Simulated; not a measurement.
# SiCaO4Li2, r2SCAN: a self-consistent calculation at fixed positions

Program: an electronic-structure code (development build), plane waves with its own PAW datasets. The cell matches entry 1529968 of the Crystallography Open Database, at 1.044 times its volume per atom.

## Input

Lengths are in Å, energies in eV and positions fractional. Keys for the starting density, mixing and convergence are left out.

```yaml
crystal:
  lattice:
    - [-2.559684, 2.559684, 3.2895]
    - [2.559684, -2.559684, 3.2895]
    - [2.559684, 2.559684, -3.2895]
  atoms:
    - { symbol: Si, position: [0.0, 0.0, 0.0] }
    - { symbol: Ca, position: [0.5, 0.5, 0.0] }
    - { symbol: O, position: [0.331, 0.331, 0.378] }
    - { symbol: O, position: [0.669, 0.047, 0.0] }
    - { symbol: O, position: [0.953, 0.953, 0.622] }
    - { symbol: O, position: [0.047, 0.669, 0.0] }
    - { symbol: Li, position: [0.75, 0.25, 0.5] }
    - { symbol: Li, position: [0.25, 0.75, 0.5] }
kpoints:
  mp_grid: { grid: [5, 5, 5], shift: [0.0, 0.0, 0.0] }
magnetization:
  spin_polarized: false
scf:
  occupations: { method: fermi_dirac, width: 0.0999 }
  lower_state_search: "off"
hamiltonian:
  pseudopotentials: { kind: paw }
  xc: r2scan
total_charge: 1
basis:
  ecutwfc: 500
```

## Result

- Free energy: -5162.5386 eV per cell, -645.3173 eV per atom (its zero depends on the PAW datasets)
- Energy extrapolated to zero smearing: -5162.4484 eV per cell
- Valence electrons: 43
- k-points at the start of the run: 18
- Spin: not polarised

Electrons near each atom are the smooth valence density's integral over a sphere (radii in Å: Si 1.40, Ca 1.40, O 0.95, Li 1.40). The spheres may overlap, only waves up to 11 Å⁻¹ are summed, and the values aren't ionic charges.

| Atom | Electrons |
|---|---|
| Si 1 | 6.75 |
| Ca 2 | 8.36 |
| O 3 | 5.75 |
| O 4 | 5.75 |
| O 5 | 5.75 |
| O 6 | 5.75 |
| Li 7 | 3.44 |
| Li 8 | 3.44 |

Long-wave Fourier components of the smooth valence density, as its integral over the cell times exp(-iG·r), in electrons:

| h k l | d, Å | Re | Im |
|---|---|---|---|
| 0 1 0 | 4.040 | -0.27 | 0.00 |
| 0 1 -1 | 4.040 | -0.27 | 0.00 |
| 1 0 0 | 4.040 | -0.27 | 0.00 |
| 1 0 -1 | 4.040 | -0.27 | 0.00 |
| 0 0 1 | 3.620 | 6.57 | 0.00 |
| 1 -1 0 | 3.620 | 6.57 | 0.00 |
| 1 1 -1 | 3.289 | -0.88 | 0.00 |
| 1 -1 1 | 2.560 | -2.77 | 0.00 |
| 1 -1 -1 | 2.560 | -2.77 | 0.00 |
| 2 0 -1 | 2.434 | 7.97 | -13.0 |
| 0 2 -1 | 2.434 | 7.97 | -13.0 |
| 1 1 0 | 2.434 | 7.97 | 13.0 |
| 1 1 -2 | 2.434 | 7.97 | 13.0 |
| 2 -1 0 | 2.162 | -6.10 | -6.75 |

This state isn't known to be the ground state.
